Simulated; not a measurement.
# SrGe2Cd2, PBE: a self-consistent calculation at fixed positions

Program: an electronic-structure code (development build), plane waves with its own PAW datasets. The cell is strained, with displaced atoms. It was generated, and needn't be a real material.

## Input

Lengths are in Å, energies in eV and positions fractional. Keys for the starting density, mixing and convergence are left out.

```yaml
crystal:
  lattice:
    - [0.020615, 4.73015, 0.08969]
    - [4.96411, 0.020615, -0.237452]
    - [2.795166, 2.261007, -5.759429]
  atoms:
    - { symbol: Sr, position: [0.971607, 0.03063, 0.986483] }
    - { symbol: Ge, position: [0.361063, 0.427067, 0.205497] }
    - { symbol: Ge, position: [0.613039, 0.576297, 0.792493] }
    - { symbol: Cd, position: [0.726947, 0.214887, 0.507462] }
    - { symbol: Cd, position: [0.26778, 0.750287, 0.498329] }
kpoints:
  mp_grid: { grid: [4, 4, 3], shift: [0.0, 0.5, 0.5] }
magnetization:
  spin_polarized: false
scf:
  occupations: { method: fermi_dirac }
  lower_state_search: "off"
hamiltonian:
  pseudopotentials: { kind: paw }
  xc: pbe
basis:
  ecutwfc: 420
```

## Result

- Free energy: -28644.2697 eV per cell, -5728.8539 eV per atom (its zero depends on the PAW datasets)
- Energy extrapolated to zero smearing: -28644.2471 eV per cell
- Valence electrons: 78
- k-points at the start of the run: 24
- Spin: not polarised

Electrons near each atom are the smooth valence density's integral over a sphere (radii in Å: Sr 1.40, Ge 1.40, Cd 1.40). The spheres may overlap, only waves up to 11 Å⁻¹ are summed, and the values aren't ionic charges.

| Atom | Electrons |
|---|---|
| Sr 1 | 7.99 |
| Ge 2 | 12.85 |
| Ge 3 | 12.90 |
| Cd 4 | 18.69 |
| Cd 5 | 18.69 |

Long-wave Fourier components of the smooth valence density, as its integral over the cell times exp(-iG·r), in electrons:

| h k l | d, Å | Re | Im |
|---|---|---|---|
| 0 0 1 | 5.661 | -21.0 | 1.33 |
| 0 1 1 | 4.709 | -11.9 | -0.93 |
| 1 0 0 | 4.425 | -14.0 | -0.22 |
| 0 1 0 | 4.372 | -10.6 | -0.65 |
| 1 0 1 | 4.302 | -10.6 | -0.07 |
| 1 1 1 | 3.437 | -2.47 | -1.10 |
| 1 -1 0 | 3.397 | -4.61 | 6.40 |
| 0 1 2 | 3.158 | 17.0 | 0.02 |
| 1 -1 -1 | 3.048 | 30.6 | -0.79 |
| 1 0 -1 | 3.008 | 18.4 | 1.31 |
| 1 1 2 | 2.993 | 35.3 | 3.46 |
| 1 0 2 | 2.894 | 6.63 | 1.94 |
| 1 1 0 | 2.885 | 35.3 | 3.53 |
| 0 1 -1 | 2.864 | 4.20 | -1.70 |

This state isn't known to be the ground state.
